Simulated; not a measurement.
# Pb2S2, PBE: a self-consistent calculation at fixed positions

Program: an electronic-structure code (development build), plane waves with its own PAW datasets. The cell matches entry 2106944 of the Crystallography Open Database, at 0.998 times its volume per atom.

## Input

Lengths are in Å, energies in eV and positions fractional. Keys for the starting density, mixing and convergence are left out.

```yaml
crystal:
  lattice:
    - [2.938494, 2.898022, 0.0]
    - [2.938494, -2.898022, 0.0]
    - [1.079313, 0.0, -11.701303]
  atoms:
    - { symbol: Pb, position: [0.7756, 0.7756, 0.36362] }
    - { symbol: Pb, position: [0.2244, 0.2244, 0.63638] }
    - { symbol: S, position: [0.2684, 0.2684, 0.4014] }
    - { symbol: S, position: [0.7316, 0.7316, 0.5986] }
kpoints:
  mp_grid: { grid: [5, 5, 2], shift: [0.5, 0.5, 0.5] }
magnetization:
  spin_polarized: false
scf:
  occupations: { method: fermi_dirac }
  lower_state_search: "off"
hamiltonian:
  pseudopotentials: { kind: paw }
  xc: pbe
basis:
  ecutwfc: 420
```

## Result

- Free energy: -25618.7792 eV per cell, -6404.6948 eV per atom (its zero depends on the PAW datasets)
- Energy extrapolated to zero smearing: -25618.7791 eV per cell
- Valence electrons: 40
- k-points at the start of the run: 15
- Spin: not polarised

Electrons near each atom are the smooth valence density's integral over a sphere (radii in Å: Pb 1.40, S 1.32). The spheres may overlap, only waves up to 11 Å⁻¹ are summed, and the values aren't ionic charges.

| Atom | Electrons |
|---|---|
| Pb 1 | 11.86 |
| Pb 2 | 11.86 |
| S 3 | 5.26 |
| S 4 | 5.26 |

Long-wave Fourier components of the smooth valence density, as its integral over the cell times exp(-iG·r), in electrons:

| h k l | d, Å | Re | Im |
|---|---|---|---|
| 0 0 1 | 11.701 | -26.8 | 0.00 |
| 0 0 2 | 5.851 | -0.07 | 0.00 |
| 0 1 0 | 4.118 | 2.16 | 0.00 |
| 1 0 0 | 4.118 | 2.16 | 0.00 |
| 0 1 1 | 3.966 | 8.34 | 0.00 |
| 1 0 1 | 3.966 | 8.34 | 0.00 |
| 0 0 3 | 3.900 | 17.9 | 0.00 |
| 0 1 -1 | 3.808 | -10.6 | 0.00 |
| 1 0 -1 | 3.808 | -10.6 | 0.00 |
| 0 1 2 | 3.475 | -11.1 | 0.00 |
| 1 0 2 | 3.475 | -11.1 | 0.00 |
| 0 1 -2 | 3.270 | 9.47 | 0.00 |
| 1 0 -2 | 3.270 | 9.47 | 0.00 |
| 0 1 3 | 2.928 | 4.65 | 0.00 |

This state isn't known to be the ground state.
